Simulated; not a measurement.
# Au7K4Ge2, PBE: a self-consistent calculation at fixed positions

Program: an electronic-structure code (development build), plane waves with its own PAW datasets. The cell is strained, with displaced atoms. It was generated, and needn't be a real material.

## Input

Lengths are in Å, energies in eV and positions fractional. Keys for the starting density, mixing and convergence are left out.

```yaml
crystal:
  lattice:
    - [6.403406, 0.00182, 0.000361]
    - [-3.200127, 5.516238, 0.016838]
    - [-0.000527, -3.649576, 9.290481]
  atoms:
    - { symbol: Au, position: [0.078327, 0.059346, 0.004883] }
    - { symbol: K, position: [0.18335, 0.32268, 0.536379] }
    - { symbol: K, position: [0.812668, 0.614956, 0.434876] }
    - { symbol: Au, position: [0.777053, 0.950324, 0.747291] }
    - { symbol: Au, position: [0.741253, 0.58355, 0.753379] }
    - { symbol: Au, position: [0.248753, 0.018377, 0.762063] }
    - { symbol: Au, position: [0.245201, 0.085876, 0.259948] }
    - { symbol: Au, position: [0.776596, 0.016221, 0.229431] }
    - { symbol: Au, position: [0.209683, 0.48534, 0.242527] }
    - { symbol: Ge, position: [0.470811, 0.918496, 0.358423] }
    - { symbol: Ge, position: [0.561752, 0.151854, 0.637655] }
    - { symbol: K, position: [0.362596, 0.677737, 0.940048] }
    - { symbol: K, position: [0.735126, 0.404003, 0.066589] }
kpoints:
  mp_grid: { grid: [4, 4, 2], shift: [0.0, 0.5, 0.5] }
magnetization:
  spin_polarized: false
scf:
  occupations: { method: fermi_dirac }
  lower_state_search: "off"
hamiltonian:
  pseudopotentials: { kind: paw }
  xc: pbe
basis:
  ecutwfc: 420
```

## Result

- Free energy: -106787.7194 eV per cell, -8214.4400 eV per atom (its zero depends on the PAW datasets)
- Energy extrapolated to zero smearing: -106787.6647 eV per cell
- Valence electrons: 197
- k-points at the start of the run: 16
- Spin: not polarised

Electrons near each atom are the smooth valence density's integral over a sphere (radii in Å: Au 1.40, K 1.40, Ge 1.40). The spheres may overlap, only waves up to 11 Å⁻¹ are summed, and the values aren't ionic charges.

| Atom | Electrons |
|---|---|
| Au 1 | 17.90 |
| K 2 | 7.88 |
| K 3 | 7.85 |
| Au 4 | 18.12 |
| Au 5 | 18.27 |
| Au 6 | 17.97 |
| Au 7 | 17.94 |
| Au 8 | 17.97 |
| Au 9 | 18.02 |
| Ge 10 | 13.48 |
| Ge 11 | 13.41 |
| K 12 | 7.84 |
| K 13 | 7.83 |

Long-wave Fourier components of the smooth valence density, as the integral over the cell of the density times exp(-iG·r), in electrons:

| h k l | d, Å | Re | Im |
|---|---|---|---|
| 0 0 1 | 9.302 | 3.99 | -2.33 |
| 1 0 0 | 5.437 | 0.41 | -3.52 |
| 1 -1 0 | 5.434 | 20.4 | -2.28 |
| 0 1 -1 | 5.406 | 15.9 | -1.84 |
| 1 0 -1 | 5.143 | 47.3 | 0.52 |
| 0 1 0 | 5.141 | 46.2 | -9.36 |
| 1 -1 1 | 5.141 | 49.5 | 15.2 |
| 0 0 2 | 4.651 | -60.4 | -0.50 |
| 1 0 1 | 4.345 | -8.26 | -12.1 |
| 1 -1 -1 | 4.343 | -14.0 | -8.59 |
| 0 1 -2 | 4.314 | -2.11 | -8.02 |
| 0 1 1 | 3.936 | -5.79 | 3.53 |
| 1 0 -2 | 3.925 | -3.96 | -3.36 |
| 1 -1 2 | 3.925 | -4.86 | -3.60 |

This state isn't known to be the ground state.
